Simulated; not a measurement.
# Eu2Cl4, r2SCAN +U: a self-consistent calculation at fixed positions

Program: an electronic-structure code (development build), plane waves with its own PAW datasets. The cell is a known structure type with other elements put in, at an estimated volume. It was generated, and needn't be a real material.

## Input

Lengths are in Å, energies in eV and positions fractional. Keys for the starting density, mixing and convergence are left out.

```yaml
crystal:
  lattice:
    - [3.44038546, 3.44038546, 0.0]
    - [-3.44038546, 3.44038546, 0.0]
    - [0.0, 0.0, 6.88077092]
  atoms:
    - { symbol: Eu, position: [0.0, 0.0, 0.0], spin: 7.0 }
    - { symbol: Eu, position: [0.5, 0.5, 0.5], spin: 7.0 }
    - { symbol: Cl, position: [0.5, 0.0, 0.25] }
    - { symbol: Cl, position: [0.0, 0.5, 0.75] }
    - { symbol: Cl, position: [0.5, 0.0, 0.75] }
    - { symbol: Cl, position: [0.0, 0.5, 0.25] }
kpoints:
  mp_grid: { grid: [4, 4, 3], shift: [0.5, 0.5, 0.0] }
magnetization:
  spin_polarized: true
scf:
  occupations: { method: fermi_dirac, width: 0.0189 }
hamiltonian:
  pseudopotentials: { kind: paw }
  xc: r2scan
  hubbard:
    projectors: all-electron-ortho-atomic
    sites: [{ species: Eu, l: f, u_eff: 4.09 }]
basis:
  ecutwfc: 500
```

## Result

- Free energy: -21910.8391 eV per cell, -3651.8065 eV per atom (its zero depends on the PAW datasets)
- Energy extrapolated to zero smearing: -21910.8391 eV per cell
- Valence electrons: 62
- k-points at the start of the run: 6
- Spin: collinear
- Total spin moment of the cell: about 14.0 μB

Electrons near each atom are the smooth valence density's integral over a sphere (radii in Å: Eu 1.40, Cl 1.28). The spheres may overlap, only waves up to 11 Å⁻¹ are summed, and the values aren't ionic charges. The spin moments are the program's own, from other spheres that don't overlap.

| Atom | Electrons | Spin moment, μB |
|---|---|---|
| Eu 1 | 14.80 | 6.92 |
| Eu 2 | 14.80 | 6.92 |
| Cl 3 | 6.29 | -0.02 |
| Cl 4 | 6.29 | -0.02 |
| Cl 5 | 6.29 | -0.02 |
| Cl 6 | 6.29 | -0.02 |

Long-wave Fourier components of the smooth valence density, as the integral over the cell of the density times exp(-iG·r), in electrons:

| h k l | d, Å | Re | Im |
|---|---|---|---|
| 0 1 1 | 3.973 | 23.9 | 0.00 |
| 0 1 -1 | 3.973 | 23.9 | 0.00 |
| 1 0 1 | 3.973 | 23.9 | 0.00 |
| 1 0 -1 | 3.973 | 23.9 | 0.00 |
| 0 0 2 | 3.440 | 4.91 | 0.00 |
| 1 1 0 | 3.440 | 4.91 | 0.00 |
| 1 -1 0 | 3.440 | 4.91 | 0.00 |
| 0 2 0 | 2.433 | 25.7 | 0.00 |
| 1 1 2 | 2.433 | 25.7 | 0.00 |
| 1 1 -2 | 2.433 | 25.7 | 0.00 |
| 1 -1 2 | 2.433 | 25.7 | 0.00 |
| 1 -1 -2 | 2.433 | 25.7 | 0.00 |
| 2 0 0 | 2.433 | 25.7 | 0.00 |
| 1 2 1 | 2.075 | 12.9 | 0.00 |

This state isn't known to be the ground state.
